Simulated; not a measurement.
# As2CaNi2, r2SCAN: a self-consistent calculation at fixed positions

Program: an electronic-structure code (development build), plane waves with its own PAW datasets. The cell is a known structure type with other elements put in, then strained and with its atoms displaced. It was generated, and needn't be a real material.

## Input

Lengths are in Å, energies in eV and positions fractional. Keys for the starting density, mixing and convergence are left out.

```yaml
crystal:
  lattice:
    - [4.064397, -0.000674, -0.011556]
    - [-2.032782, 3.501693, 0.0076]
    - [-0.019463, 0.003543, 6.805484]
  atoms:
    - { symbol: As, position: [0.417789, 0.696995, 0.291356] }
    - { symbol: As, position: [0.683371, 0.359538, 0.780736] }
    - { symbol: Ca, position: [0.944558, 0.938304, 0.046033] }
    - { symbol: Ni, position: [0.31103, 0.661272, 0.667813] }
    - { symbol: Ni, position: [0.632895, 0.328275, 0.352153] }
kpoints:
  mp_grid: { grid: [5, 5, 3], shift: [0.0, 0.0, 0.5] }
magnetization:
  spin_polarized: false
scf:
  occupations: { method: fermi_dirac }
  lower_state_search: "off"
hamiltonian:
  pseudopotentials: { kind: paw }
  xc: r2scan
basis:
  ecutwfc: 500
```

## Result

- Free energy: -23242.6854 eV per cell, -4648.5371 eV per atom (its zero depends on the PAW datasets)
- Energy extrapolated to zero smearing: -23242.6133 eV per cell
- Valence electrons: 76
- k-points at the start of the run: 38
- Spin: not polarised

Electrons near each atom are the smooth valence density's integral over a sphere (radii in Å: As 1.40, Ca 1.40, Ni 1.38). The spheres may overlap, only waves up to 11 Å⁻¹ are summed, and the values aren't ionic charges.

| Atom | Electrons |
|---|---|
| As 1 | 14.49 |
| As 2 | 14.13 |
| Ca 3 | 8.62 |
| Ni 4 | 17.44 |
| Ni 5 | 17.75 |

Long-wave Fourier components of the smooth valence density, as the integral over the cell of the density times exp(-iG·r), in electrons:

| h k l | d, Å | Re | Im |
|---|---|---|---|
| 0 0 1 | 6.805 | -11.1 | -1.10 |
| 1 -1 0 | 3.516 | -14.1 | -1.24 |
| 1 0 0 | 3.515 | -23.4 | 4.13 |
| 0 1 0 | 3.501 | -19.3 | 3.84 |
| 0 0 2 | 3.403 | -25.9 | 7.55 |
| 1 -1 -1 | 3.131 | 13.3 | 5.43 |
| 1 0 -1 | 3.128 | 8.97 | -0.79 |
| 1 0 1 | 3.117 | 20.6 | 11.3 |
| 1 -1 1 | 3.117 | 10.5 | -10.0 |
| 0 1 1 | 3.115 | 10.0 | -6.23 |
| 0 1 -1 | 3.112 | 14.3 | 5.39 |
| 1 -1 -2 | 2.452 | -4.35 | 0.34 |
| 1 0 -2 | 2.450 | 36.4 | 12.3 |
| 0 1 2 | 2.442 | 34.5 | -7.54 |

This state isn't known to be the ground state. Spin polarisation was switched off, and a magnetic state may lie much lower.
